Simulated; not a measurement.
# Sc4Si8Rh4, PBE: a self-consistent calculation at fixed positions

Program: an electronic-structure code (development build), plane waves with its own PAW datasets. The cell is strained, with displaced atoms. It was generated, and needn't be a real material.

## Input

Lengths are in Å, energies in eV and positions fractional. Keys for the starting density, mixing and convergence are left out.

```yaml
crystal:
  lattice:
    - [6.508494, 0.024014, -0.029097]
    - [0.015362, 4.104261, -0.059287]
    - [-0.044011, -0.140182, 9.694723]
  atoms:
    - { symbol: Sc, position: [0.235292, 0.235629, 0.315417] }
    - { symbol: Sc, position: [0.270508, 0.749387, 0.806657] }
    - { symbol: Sc, position: [0.755627, 0.213152, 0.18469] }
    - { symbol: Sc, position: [0.754646, 0.771438, 0.683551] }
    - { symbol: Si, position: [0.219993, 0.275919, 0.027369] }
    - { symbol: Si, position: [0.276508, 0.773189, 0.542316] }
    - { symbol: Si, position: [0.732066, 0.272949, 0.470716] }
    - { symbol: Si, position: [0.755999, 0.703858, 0.953241] }
    - { symbol: Rh, position: [0.591812, 0.238036, 0.894579] }
    - { symbol: Rh, position: [0.90754, 0.741781, 0.417547] }
    - { symbol: Rh, position: [0.098651, 0.230554, 0.599962] }
    - { symbol: Rh, position: [0.403587, 0.739469, 0.097562] }
    - { symbol: Si, position: [0.953423, 0.270967, 0.840168] }
    - { symbol: Si, position: [0.524671, 0.73719, 0.333352] }
    - { symbol: Si, position: [0.444662, 0.28742, 0.645837] }
    - { symbol: Si, position: [0.027247, 0.752241, 0.165554] }
kpoints:
  mp_grid: { grid: [3, 5, 2], shift: [0.5, 0.5, 0.5] }
magnetization:
  spin_polarized: false
scf:
  occupations: { method: fermi_dirac, width: 0.1384 }
  lower_state_search: "off"
hamiltonian:
  pseudopotentials: { kind: paw }
  xc: pbe
basis:
  ecutwfc: 420
```

## Result

- Free energy: -39254.2317 eV per cell, -2453.3895 eV per atom (its zero depends on the PAW datasets)
- Energy extrapolated to zero smearing: -39254.0939 eV per cell
- Valence electrons: 144
- k-points at the start of the run: 15
- Spin: not polarised

Electrons near each atom are the smooth valence density's integral over a sphere (radii in Å: Sc 1.40, Si 1.40, Rh 1.40). The spheres may overlap, only waves up to 11 Å⁻¹ are summed, and the values aren't ionic charges.

| Atom | Electrons |
|---|---|
| Sc 1 | 9.59 |
| Sc 2 | 9.65 |
| Sc 3 | 9.59 |
| Sc 4 | 9.65 |
| Si 5 | 3.51 |
| Si 6 | 3.75 |
| Si 7 | 3.59 |
| Si 8 | 3.68 |
| Rh 9 | 16.53 |
| Rh 10 | 16.46 |
| Rh 11 | 16.61 |
| Rh 12 | 16.45 |
| Si 13 | 3.59 |
| Si 14 | 3.46 |
| Si 15 | 3.71 |
| Si 16 | 3.46 |

Long-wave Fourier components of the smooth valence density, as its integral over the cell times exp(-iG·r), in electrons:

| h k l | d, Å | Re | Im |
|---|---|---|---|
| 0 0 1 | 9.691 | -2.01 | 2.71 |
| 1 0 0 | 6.508 | -0.01 | -0.88 |
| 1 0 -1 | 5.425 | -33.0 | 1.76 |
| 1 0 1 | 5.381 | -34.0 | -1.29 |
| 0 0 2 | 4.846 | 0.35 | -1.64 |
| 0 1 0 | 4.103 | 2.82 | 0.29 |
| 1 0 -2 | 3.903 | 12.0 | 2.62 |
| 1 0 2 | 3.870 | -7.78 | -0.52 |
| 0 1 -1 | 3.818 | -6.79 | -1.27 |
| 0 1 1 | 3.740 | 4.28 | -0.18 |
| 1 1 0 | 3.482 | 0.71 | -0.33 |
| 1 -1 0 | 3.459 | 1.25 | 2.58 |
| 1 1 -1 | 3.308 | 27.1 | 1.42 |
| 1 -1 1 | 3.279 | -26.5 | 4.29 |

This state isn't known to be the ground state.
